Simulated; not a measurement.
# PbF3Cs, r2SCAN: a self-consistent calculation at fixed positions

Program: an electronic-structure code (development build), plane waves with its own PAW datasets. The cell matches entry 1542035 of the Crystallography Open Database, at 1.001 times its volume per atom.

## Input

Lengths are in Å, energies in eV and positions fractional. Keys for the starting density, mixing and convergence are left out.

```yaml
crystal:
  lattice:
    - [4.80157411, 0.0, 0.0]
    - [0.0, 4.80157411, 0.0]
    - [0.0, 0.0, 4.80157411]
  atoms:
    - { symbol: Pb, position: [0.0, 0.0, 0.0] }
    - { symbol: F, position: [0.5, 0.0, 0.0] }
    - { symbol: F, position: [0.0, 0.5, 0.0] }
    - { symbol: F, position: [0.0, 0.0, 0.5] }
    - { symbol: Cs, position: [0.5, 0.5, 0.5] }
kpoints:
  mp_grid: { grid: [4, 4, 4], shift: [0.0, 0.0, 0.0] }
magnetization:
  spin_polarized: false
scf:
  occupations: { method: fermi_dirac }
  lower_state_search: "off"
hamiltonian:
  pseudopotentials: { kind: paw }
  xc: r2scan
basis:
  ecutwfc: 500
```

## Result

- Free energy: -20040.8162 eV per cell, -4008.1632 eV per atom (its zero depends on the PAW datasets)
- Energy extrapolated to zero smearing: -20040.8162 eV per cell
- Valence electrons: 44
- k-points at the start of the run: 10
- Spin: not polarised

Electrons near each atom are the smooth valence density's integral over a sphere (radii in Å: Pb 1.40, F 0.96, Cs 1.40). The spheres may overlap, only waves up to 11 Å⁻¹ are summed, and the values aren't ionic charges.

| Atom | Electrons |
|---|---|
| Pb 1 | 11.84 |
| F 2 | 6.71 |
| F 3 | 6.71 |
| F 4 | 6.71 |
| Cs 5 | 6.67 |

Long-wave Fourier components of the smooth valence density, as its integral over the cell times exp(-iG·r), in electrons:

| h k l | d, Å | Re | Im |
|---|---|---|---|
| 0 0 1 | 4.802 | 11.4 | 0.00 |
| 0 1 0 | 4.802 | 11.4 | 0.00 |
| 1 0 0 | 4.802 | 11.4 | 0.00 |
| 0 1 1 | 3.395 | 6.18 | 0.00 |
| 0 1 -1 | 3.395 | 6.18 | 0.00 |
| 1 0 1 | 3.395 | 6.18 | 0.00 |
| 1 0 -1 | 3.395 | 6.18 | 0.00 |
| 1 1 0 | 3.395 | 6.18 | 0.00 |
| 1 -1 0 | 3.395 | 6.18 | 0.00 |
| 1 1 1 | 2.772 | -11.5 | 0.00 |
| 1 1 -1 | 2.772 | -11.5 | 0.00 |
| 1 -1 1 | 2.772 | -11.5 | 0.00 |
| 1 -1 -1 | 2.772 | -11.5 | 0.00 |
| 0 0 2 | 2.401 | 21.8 | 0.00 |

This state isn't known to be the ground state.
